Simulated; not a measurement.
# Mo2O8Cl2Fe2, PBE: a self-consistent calculation at fixed positions

Program: an electronic-structure code (development build), plane waves with its own PAW datasets. The cell matches entry 1530888 of the Crystallography Open Database, at 1.018 times its volume per atom.

## Input

Lengths are in Å, energies in eV and positions fractional. Keys for the starting density, mixing and convergence are left out.

```yaml
crystal:
  lattice:
    - [6.725403, 0.0, 0.0]
    - [0.0, 6.725403, 0.0]
    - [0.0, 0.0, 5.119531]
  atoms:
    - { symbol: Mo, position: [0.75, 0.25, 0.0] }
    - { symbol: Mo, position: [0.25, 0.75, 0.0] }
    - { symbol: O, position: [0.25, 0.9608, 0.2067] }
    - { symbol: O, position: [0.5392, 0.25, 0.2067] }
    - { symbol: O, position: [0.25, 0.5392, 0.2067] }
    - { symbol: O, position: [0.9608, 0.25, 0.2067] }
    - { symbol: O, position: [0.75, 0.0392, 0.7933] }
    - { symbol: O, position: [0.0392, 0.75, 0.7933] }
    - { symbol: O, position: [0.75, 0.4608, 0.7933] }
    - { symbol: O, position: [0.4608, 0.75, 0.7933] }
    - { symbol: Cl, position: [0.25, 0.25, 0.7091] }
    - { symbol: Cl, position: [0.75, 0.75, 0.2909] }
    - { symbol: Fe, position: [0.25, 0.25, 0.2704] }
    - { symbol: Fe, position: [0.75, 0.75, 0.7296] }
kpoints:
  mp_grid: { grid: [3, 3, 4], shift: [0.0, 0.0, 0.5] }
magnetization:
  spin_polarized: false
scf:
  occupations: { method: fermi_dirac }
  lower_state_search: "off"
hamiltonian:
  pseudopotentials: { kind: paw }
  xc: pbe
basis:
  ecutwfc: 420
```

## Result

- Free energy: -25570.9131 eV per cell, -1826.4938 eV per atom (its zero depends on the PAW datasets)
- Energy extrapolated to zero smearing: -25570.6480 eV per cell
- Valence electrons: 122
- k-points at the start of the run: 6
- Spin: not polarised

Electrons near each atom are the smooth valence density's integral over a sphere (radii in Å: Mo 1.40, O 0.95, Cl 1.28, Fe 1.40). The spheres may overlap, only waves up to 11 Å⁻¹ are summed, and the values aren't ionic charges.

| Atom | Electrons |
|---|---|
| Mo 1 | 14.35 |
| Mo 2 | 14.35 |
| O 3 | 5.71 |
| O 4 | 5.71 |
| O 5 | 5.71 |
| O 6 | 5.71 |
| O 7 | 5.71 |
| O 8 | 5.71 |
| O 9 | 5.71 |
| O 10 | 5.71 |
| Cl 11 | 6.18 |
| Cl 12 | 6.18 |
| Fe 13 | 15.88 |
| Fe 14 | 15.88 |

Long-wave Fourier components of the smooth valence density, as its integral over the cell times exp(-iG·r), in electrons:

| h k l | d, Å | Re | Im |
|---|---|---|---|
| 0 0 1 | 5.120 | 26.8 | 0.00 |
| 1 1 0 | 4.756 | -6.32 | 0.00 |
| 1 -1 0 | 4.756 | 6.32 | 0.00 |
| 0 1 1 | 4.074 | -31.1 | 0.00 |
| 0 1 -1 | 4.074 | 31.1 | 0.00 |
| 1 0 1 | 4.074 | -31.1 | 0.00 |
| 1 0 -1 | 4.074 | 31.1 | 0.00 |
| 1 1 1 | 3.484 | 24.9 | 0.00 |
| 1 1 -1 | 3.484 | 24.9 | 0.00 |
| 1 -1 1 | 3.484 | -24.9 | 0.00 |
| 1 -1 -1 | 3.484 | -24.9 | 0.00 |
| 0 2 0 | 3.363 | -50.5 | 0.00 |
| 2 0 0 | 3.363 | -50.5 | 0.00 |
| 0 2 1 | 2.811 | -10.1 | 0.00 |

This state isn't known to be the ground state.
